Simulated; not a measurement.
# Se8Y8F8, r2SCAN: a self-consistent calculation at fixed positions

Program: an electronic-structure code (development build), plane waves with its own PAW datasets. The cell is disordered. It was generated, and needn't be a real material.

## Input

Lengths are in Å, energies in eV and positions fractional. Keys for the starting density, mixing and convergence are left out.

```yaml
crystal:
  lattice:
    - [10.018241, -0.75654, -1.561734]
    - [1.011053, 6.383141, -0.361293]
    - [-0.318582, -1.375973, 8.264767]
  atoms:
    - { symbol: Se, position: [0.819028, 0.462502, 0.728611] }
    - { symbol: Se, position: [0.711084, 0.391325, 0.278053] }
    - { symbol: Se, position: [0.279942, 0.908148, 0.176893] }
    - { symbol: Se, position: [0.638858, 0.38901, 0.896609] }
    - { symbol: Se, position: [0.346256, 0.480276, 0.808931] }
    - { symbol: Se, position: [0.298671, 0.272502, 0.095557] }
    - { symbol: Se, position: [0.752558, 0.98383, 0.816793] }
    - { symbol: Se, position: [0.162773, 0.984896, 0.867303] }
    - { symbol: "Y", position: [0.08457, 0.582316, 0.95681] }
    - { symbol: "Y", position: [0.199078, 0.2551, 0.466355] }
    - { symbol: "Y", position: [0.449588, 0.020021, 0.817803] }
    - { symbol: "Y", position: [0.581332, 0.789604, 0.157162] }
    - { symbol: "Y", position: [0.593762, 0.188157, 0.519255] }
    - { symbol: "Y", position: [0.937819, 0.022582, 0.576663] }
    - { symbol: "Y", position: [0.92656, 0.050894, 0.161497] }
    - { symbol: "Y", position: [0.405252, 0.64879, 0.437886] }
    - { symbol: F, position: [0.731347, 0.769806, 0.466104] }
    - { symbol: F, position: [0.604739, 0.591666, 0.690701] }
    - { symbol: F, position: [0.91255, 0.450359, 0.116758] }
    - { symbol: F, position: [0.951066, 0.622499, 0.615908] }
    - { symbol: F, position: [0.984292, 0.201968, 0.911696] }
    - { symbol: F, position: [0.157933, 0.801459, 0.48448] }
    - { symbol: F, position: [0.72442, 0.700505, 0.912132] }
    - { symbol: F, position: [0.835593, 0.718388, 0.294839] }
kpoints:
  mp_grid: { grid: [2, 3, 3], shift: [0.0, 0.5, 0.5] }
magnetization:
  spin_polarized: false
scf:
  occupations: { method: methfessel_paxton, width: 0.2589 }
  lower_state_search: "off"
hamiltonian:
  pseudopotentials: { kind: paw }
  xc: r2scan
basis:
  ecutwfc: 500
```

## Result

- Free energy: -81187.6666 eV per cell, -3382.8194 eV per atom (its zero depends on the PAW datasets)
- Energy extrapolated to zero smearing: -81187.6661 eV per cell
- Valence electrons: 272
- k-points at the start of the run: 10
- Spin: not polarised

Electrons near each atom are the smooth valence density's integral over a sphere (radii in Å: Se 1.40, Y 1.40, F 0.96). The spheres may overlap, only waves up to 11 Å⁻¹ are summed, and the values aren't ionic charges.

| Atom | Electrons |
|---|---|
| Se 1 | 14.93 |
| Se 2 | 14.83 |
| Se 3 | 15.06 |
| Se 4 | 14.95 |
| Se 5 | 14.95 |
| Se 6 | 14.98 |
| Se 7 | 14.95 |
| Se 8 | 15.03 |
| Y 9 | 8.62 |
| Y 10 | 8.67 |
| Y 11 | 8.75 |
| Y 12 | 8.64 |
| Y 13 | 8.71 |
| Y 14 | 8.61 |
| Y 15 | 8.60 |
| Y 16 | 8.66 |
| F 17 | 6.66 |
| F 18 | 6.71 |
| F 19 | 6.67 |
| F 20 | 6.65 |
| F 21 | 6.71 |
| F 22 | 6.65 |
| F 23 | 6.75 |
| F 24 | 6.67 |

Long-wave Fourier components of the smooth valence density, as its integral over the cell times exp(-iG·r), in electrons:

| h k l | d, Å | Re | Im |
|---|---|---|---|
| 1 0 0 | 9.994 | -0.75 | 20.2 |
| 0 0 1 | 8.067 | 29.0 | 26.1 |
| 1 0 -1 | 6.840 | 14.9 | -13.9 |
| 0 1 0 | 6.302 | -8.96 | -3.77 |
| 1 0 1 | 5.833 | -14.7 | -11.6 |
| 0 1 -1 | 5.569 | -2.25 | -7.72 |
| 1 1 0 | 5.460 | 10.8 | -23.9 |
| 1 1 -1 | 5.227 | 12.2 | -17.7 |
| 1 -1 0 | 5.210 | 18.7 | -28.1 |
| 2 0 0 | 4.997 | -49.9 | 3.89 |
| 2 0 -1 | 4.593 | -17.8 | -9.26 |
| 1 -1 1 | 4.569 | -2.39 | 2.67 |
| 0 1 1 | 4.524 | 7.79 | -24.5 |
| 1 -1 -1 | 4.207 | 7.15 | -7.94 |

This state isn't known to be the ground state.
